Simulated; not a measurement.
# Pd4Lu4, PBE: a self-consistent calculation at fixed positions

Program: an electronic-structure code (development build), plane waves with its own PAW datasets. The cell is a known structure type with other elements put in, at an estimated volume. It was generated, and needn't be a real material.

## Input

Lengths are in Å, energies in eV and positions fractional. Keys for the starting density, mixing and convergence are left out.

```yaml
crystal:
  lattice:
    - [6.986016, 0.0, 0.0]
    - [0.0, 4.40517, 0.0]
    - [0.0, 0.0, 5.643552]
  atoms:
    - { symbol: Pd, position: [0.03, 0.25, 0.63] }
    - { symbol: Pd, position: [0.47, 0.75, 0.13] }
    - { symbol: Pd, position: [0.53, 0.25, 0.87] }
    - { symbol: Pd, position: [0.97, 0.75, 0.37] }
    - { symbol: Lu, position: [0.18, 0.25, 0.124] }
    - { symbol: Lu, position: [0.32, 0.75, 0.624] }
    - { symbol: Lu, position: [0.68, 0.25, 0.376] }
    - { symbol: Lu, position: [0.82, 0.75, 0.876] }
kpoints:
  mp_grid: { grid: [3, 4, 3], shift: [0.5, 0.0, 0.0] }
magnetization:
  spin_polarized: false
scf:
  occupations: { method: gaussian, width: 0.0737 }
  lower_state_search: "off"
hamiltonian:
  pseudopotentials: { kind: paw }
  xc: pbe
basis:
  ecutwfc: 420
```

## Result

- Free energy: -86828.1114 eV per cell, -10853.5139 eV per atom (its zero depends on the PAW datasets)
- Energy extrapolated to zero smearing: -86828.1063 eV per cell
- Valence electrons: 172
- k-points at the start of the run: 12
- Spin: not polarised

Electrons near each atom are the smooth valence density's integral over a sphere (radii in Å: Pd 1.40, Lu 1.40). The spheres may overlap, only waves up to 11 Å⁻¹ are summed, and the values aren't ionic charges.

| Atom | Electrons |
|---|---|
| Pd 1 | 17.42 |
| Pd 2 | 17.42 |
| Pd 3 | 17.42 |
| Pd 4 | 17.42 |
| Lu 5 | 22.84 |
| Lu 6 | 22.84 |
| Lu 7 | 22.84 |
| Lu 8 | 22.84 |

Long-wave Fourier components of the smooth valence density, as the integral over the cell of the density times exp(-iG·r), in electrons:

| h k l | d, Å | Re | Im |
|---|---|---|---|
| 1 0 1 | 4.390 | -14.5 | 0.00 |
| 1 0 -1 | 4.390 | -14.5 | 0.00 |
| 2 0 0 | 3.493 | 0.97 | 0.00 |
| 0 1 1 | 3.473 | -14.3 | 0.00 |
| 0 1 -1 | 3.473 | 14.3 | 0.00 |
| 1 1 1 | 3.110 | -38.9 | 0.00 |
| 1 1 -1 | 3.110 | -38.9 | 0.00 |
| 1 -1 1 | 3.110 | 38.9 | 0.00 |
| 1 -1 -1 | 3.110 | 38.9 | 0.00 |
| 2 0 1 | 2.970 | -24.5 | 0.00 |
| 2 0 -1 | 2.970 | 24.5 | 0.00 |
| 0 0 2 | 2.822 | -2.15 | 0.00 |
| 2 1 0 | 2.737 | -65.7 | 0.00 |
| 2 -1 0 | 2.737 | 65.7 | 0.00 |

This state isn't known to be the ground state.
